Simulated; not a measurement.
# Ru2Ga4, a composed functional: a self-consistent calculation at fixed positions

Program: an electronic-structure code (development build), plane waves with its own PAW datasets. The cell is a known structure type with other elements put in, at an estimated volume. It was generated, and needn't be a real material.

## Input

Lengths are in Å, energies in eV and positions fractional. Keys for the starting density, mixing and convergence are left out.

```yaml
crystal:
  lattice:
    - [5.38233654, 0.0, 0.0]
    - [0.0, 6.03611441, 0.0]
    - [0.0, 0.0, 2.87502893]
  atoms:
    - { symbol: Ru, position: [0.0, 0.0, 0.0] }
    - { symbol: Ru, position: [0.5, 0.5, 0.5] }
    - { symbol: Ga, position: [0.1812, 0.359, 0.0] }
    - { symbol: Ga, position: [0.8188, 0.641, 0.0] }
    - { symbol: Ga, position: [0.6812, 0.141, 0.5] }
    - { symbol: Ga, position: [0.3188, 0.859, 0.5] }
kpoints:
  mp_grid: { grid: [4, 3, 6], shift: [0.0, 0.5, 0.5] }
magnetization:
  spin_polarized: false
scf:
  occupations: { method: gaussian, width: 0.1102 }
  lower_state_search: "off"
hamiltonian:
  pseudopotentials: { kind: paw }
  xc: { exchange: rpbe, correlation: lda }
basis:
  ecutwfc: 420
```

## Result

- Free energy: -27159.4913 eV per cell, -4526.5819 eV per atom (its zero depends on the PAW datasets)
- Energy extrapolated to zero smearing: -27159.4772 eV per cell
- Valence electrons: 84
- k-points at the start of the run: 18
- Spin: not polarised

Electrons near each atom are the smooth valence density's integral over a sphere (radii in Å: Ru 1.40, Ga 1.40). The spheres may overlap, only waves up to 11 Å⁻¹ are summed, and the values aren't ionic charges.

| Atom | Electrons |
|---|---|
| Ru 1 | 15.67 |
| Ru 2 | 15.67 |
| Ga 3 | 12.40 |
| Ga 4 | 12.40 |
| Ga 5 | 12.40 |
| Ga 6 | 12.40 |

Long-wave Fourier components of the smooth valence density, as the integral over the cell of the density times exp(-iG·r), in electrons:

| h k l | d, Å | Re | Im |
|---|---|---|---|
| 1 1 0 | 4.017 | 13.2 | 0.00 |
| 1 -1 0 | 4.017 | 13.2 | 0.00 |
| 0 2 0 | 3.018 | 12.4 | 0.00 |
| 2 0 0 | 2.691 | -4.71 | 0.00 |
| 1 2 0 | 2.632 | 30.0 | 0.00 |
| 1 -2 0 | 2.632 | -30.0 | 0.00 |
| 0 1 1 | 2.596 | -4.28 | 0.00 |
| 0 1 -1 | 2.596 | -4.28 | 0.00 |
| 1 0 1 | 2.536 | 30.2 | 0.00 |
| 1 0 -1 | 2.536 | 30.2 | 0.00 |
| 2 1 0 | 2.458 | -19.0 | 0.00 |
| 2 -1 0 | 2.458 | 19.0 | 0.00 |
| 1 1 1 | 2.338 | -21.9 | 0.00 |
| 1 1 -1 | 2.338 | -21.9 | 0.00 |

This state isn't known to be the ground state.
